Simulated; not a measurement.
# Br, PBE: a self-consistent calculation at fixed positions

Program: an electronic-structure code (development build), plane waves with its own PAW datasets. The system is an isolated atom, molecule or cluster in a periodic box.

## Input

Lengths are in Å, energies in eV and positions fractional. Keys for the starting density, mixing and convergence are left out.

```yaml
crystal:
  lattice:
    - [8.286059, 0.0, 0.0]
    - [0.0, 5.916046, 0.0]
    - [0.0, 0.0, 9.573939]
  atoms:
    - { symbol: Br, position: [0.085898, 0.162203, 0.168154] }
kpoints:
  mp_grid: { grid: [1, 1, 1], shift: [0.0, 0.0, 0.0] }
magnetization:
  spin_polarized: false
scf:
  occupations: { method: fermi_dirac }
  lower_state_search: "off"
hamiltonian:
  pseudopotentials: { kind: paw }
  xc: pbe
basis:
  ecutwfc: 420
```

## Result

- Free energy: -2781.7849 eV per cell, -2781.7849 eV per atom (its zero depends on the PAW datasets)
- Energy extrapolated to zero smearing: -2781.6499 eV per cell
- Valence electrons: 7
- k-points at the start of the run: 1
- Spin: not polarised

Electrons near each atom are the smooth valence density's integral over a sphere (radii in Å: Br 1.40). The spheres may overlap, only waves up to 11 Å⁻¹ are summed, and the values aren't ionic charges.

| Atom | Electrons |
|---|---|
| Br 1 | 5.71 |

Long-wave Fourier components of the smooth valence density, as its integral over the cell times exp(-iG·r), in electrons:

| h k l | d, Å | Re | Im |
|---|---|---|---|
| 0 0 1 | 9.574 | 3.13 | -5.55 |
| 1 0 0 | 8.286 | 5.30 | -3.18 |
| 1 0 1 | 6.265 | -0.14 | -5.63 |
| 1 0 -1 | 6.265 | 4.90 | 2.78 |
| 0 1 0 | 5.916 | 2.89 | -4.69 |
| 0 1 1 | 5.033 | -2.43 | -4.40 |
| 0 1 -1 | 5.033 | 5.03 | 0.19 |
| 1 1 0 | 4.815 | 0.06 | -4.88 |
| 1 -1 0 | 4.815 | 4.33 | 2.25 |
| 0 0 2 | 4.787 | -2.50 | -4.15 |
| 1 1 1 | 4.301 | -3.85 | -2.24 |
| 1 1 -1 | 4.301 | 3.90 | -2.14 |
| 1 -1 1 | 4.301 | 3.73 | -2.43 |
| 1 -1 -1 | 4.301 | 0.15 | 4.45 |

This state isn't known to be the ground state.
